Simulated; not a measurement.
# Er3In3Rh3, BLYP: a self-consistent calculation at fixed positions

Program: an electronic-structure code (development build), plane waves with its own PAW datasets. The cell matches entry 1534758 of the Crystallography Open Database, at 0.983 times its volume per atom.

## Input

Lengths are in Å, energies in eV and positions fractional. Keys for the starting density, mixing and convergence are left out.

```yaml
crystal:
  lattice:
    - [7.421638, 0.0, 0.0]
    - [-3.710819, 6.427327, 0.0]
    - [0.0, 0.0, 3.817794]
  atoms:
    - { symbol: Er, position: [0.59458, 0.0, 0.5] }
    - { symbol: Er, position: [0.40542, 0.40542, 0.5] }
    - { symbol: Er, position: [0.0, 0.59458, 0.5] }
    - { symbol: In, position: [0.25803, 0.0, 0.0] }
    - { symbol: In, position: [0.74197, 0.74197, 0.0] }
    - { symbol: In, position: [0.0, 0.25803, 0.0] }
    - { symbol: Rh, position: [0.3333, 0.6667, 0.0] }
    - { symbol: Rh, position: [0.6667, 0.3333, 0.0] }
    - { symbol: Rh, position: [0.0, 0.0, 0.5] }
kpoints:
  mp_grid: { grid: [3, 3, 5], shift: [0.0, 0.0, 0.0] }
magnetization:
  spin_polarized: false
scf:
  occupations: { method: fermi_dirac }
  lower_state_search: "off"
hamiltonian:
  pseudopotentials: { kind: paw }
  xc: blyp
basis:
  ecutwfc: 420
```

## Result

- Free energy: -72424.6749 eV per cell, -8047.1861 eV per atom (its zero depends on the PAW datasets)
- Energy extrapolated to zero smearing: -72423.8461 eV per cell
- Valence electrons: 156
- k-points at the start of the run: 12
- Spin: not polarised

Electrons near each atom are the smooth valence density's integral over a sphere (radii in Å: Er 1.40, In 1.40, Rh 1.40). The spheres may overlap, only waves up to 11 Å⁻¹ are summed, and the values aren't ionic charges.

| Atom | Electrons |
|---|---|
| Er 1 | 20.12 |
| Er 2 | 20.12 |
| Er 3 | 20.12 |
| In 4 | 11.71 |
| In 5 | 11.71 |
| In 6 | 11.71 |
| Rh 7 | 16.36 |
| Rh 8 | 16.36 |
| Rh 9 | 16.47 |

Long-wave Fourier components of the smooth valence density, as its integral over the cell times exp(-iG·r), in electrons:

| h k l | d, Å | Re | Im |
|---|---|---|---|
| 1 -1 0 | 6.427 | -2.80 | 0.00 |
| 0 1 0 | 6.427 | -2.79 | 0.00 |
| 1 0 0 | 6.427 | -2.79 | 0.00 |
| 0 0 1 | 3.818 | -9.95 | 0.00 |
| 1 -2 0 | 3.711 | 6.79 | 14.9 |
| 2 -1 0 | 3.711 | 6.79 | -14.9 |
| 1 1 0 | 3.711 | 6.79 | 14.9 |
| 1 -1 1 | 3.282 | -5.76 | 0.00 |
| 1 -1 -1 | 3.282 | -5.76 | 0.00 |
| 0 1 1 | 3.282 | -5.75 | 0.00 |
| 0 1 -1 | 3.282 | -5.75 | 0.00 |
| 1 0 1 | 3.282 | -5.75 | 0.00 |
| 1 0 -1 | 3.282 | -5.75 | 0.00 |
| 2 -2 0 | 3.214 | 18.6 | 0.00 |

This state isn't known to be the ground state.
